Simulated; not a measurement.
# Ni2O2, r2SCAN: a self-consistent calculation at fixed positions

Program: an electronic-structure code (development build), plane waves with its own PAW datasets. The cell is a known structure type with other elements put in, at an estimated volume. It was generated, and needn't be a real material.

## Input

Lengths are in Å, energies in eV and positions fractional. Keys for the starting density, mixing and convergence are left out.

```yaml
crystal:
  lattice:
    - [4.25929929, 2.12964965, 2.12964965]
    - [2.12964965, 4.25929929, 2.12964965]
    - [2.12964965, 2.12964965, 4.25929929]
  atoms:
    - { symbol: Ni, position: [0.0, 0.0, 0.0], spin: 2.0 }
    - { symbol: Ni, position: [0.5, 0.5, 0.5], spin: -2.0 }
    - { symbol: O, position: [0.25, 0.25, 0.25] }
    - { symbol: O, position: [0.75, 0.75, 0.75] }
kpoints:
  mp_grid: { grid: [7, 7, 7], shift: [0.5, 0.5, 0.5] }
magnetization:
  spin_polarized: true
scf:
  occupations: { method: fermi_dirac }
hamiltonian:
  pseudopotentials: { kind: paw }
  xc: r2scan
basis:
  ecutwfc: 500
```

## Result

- Free energy: -12827.1063 eV per cell, -3206.7766 eV per atom (its zero depends on the PAW datasets)
- Energy extrapolated to zero smearing: -12827.1063 eV per cell
- Valence electrons: 48
- k-points at the start of the run: 44
- Spin: collinear
- Total spin moment of the cell: about 0.0 μB

Electrons near each atom are the smooth valence density's integral over a sphere (radii in Å: Ni 1.38, O 0.95). The spheres may overlap, only waves up to 11 Å⁻¹ are summed, and the values aren't ionic charges. The spin moments are the program's own, from other spheres that don't overlap.

| Atom | Electrons | Spin moment, μB |
|---|---|---|
| Ni 1 | 17.37 | 1.60 |
| Ni 2 | 17.37 | -1.60 |
| O 3 | 5.69 | 0.00 |
| O 4 | 5.69 | 0.00 |

Long-wave Fourier components of the smooth valence density, as its integral over the cell times exp(-iG·r), in electrons:

| h k l | d, Å | Re | Im |
|---|---|---|---|
| 2 2 2 | 2.459 | 16.6 | 0.00 |
| 0 1 1 | 2.459 | 16.6 | 0.00 |
| 1 1 0 | 2.459 | 16.6 | 0.00 |
| 1 0 1 | 2.459 | 16.6 | 0.00 |
| 1 1 2 | 2.130 | 28.6 | 0.00 |
| 1 2 1 | 2.130 | 28.6 | 0.00 |
| 2 1 1 | 2.130 | 28.6 | 0.00 |
| 2 3 3 | 1.506 | 19.5 | 0.00 |
| 3 3 2 | 1.506 | 19.5 | 0.00 |
| 3 2 3 | 1.506 | 19.5 | 0.00 |
| 0 1 -1 | 1.506 | 19.5 | 0.00 |
| 1 0 -1 | 1.506 | 19.5 | 0.00 |
| 1 -1 0 | 1.506 | 19.5 | 0.00 |
| 3 3 4 | 1.284 | 10.3 | 0.00 |

This state isn't known to be the ground state.
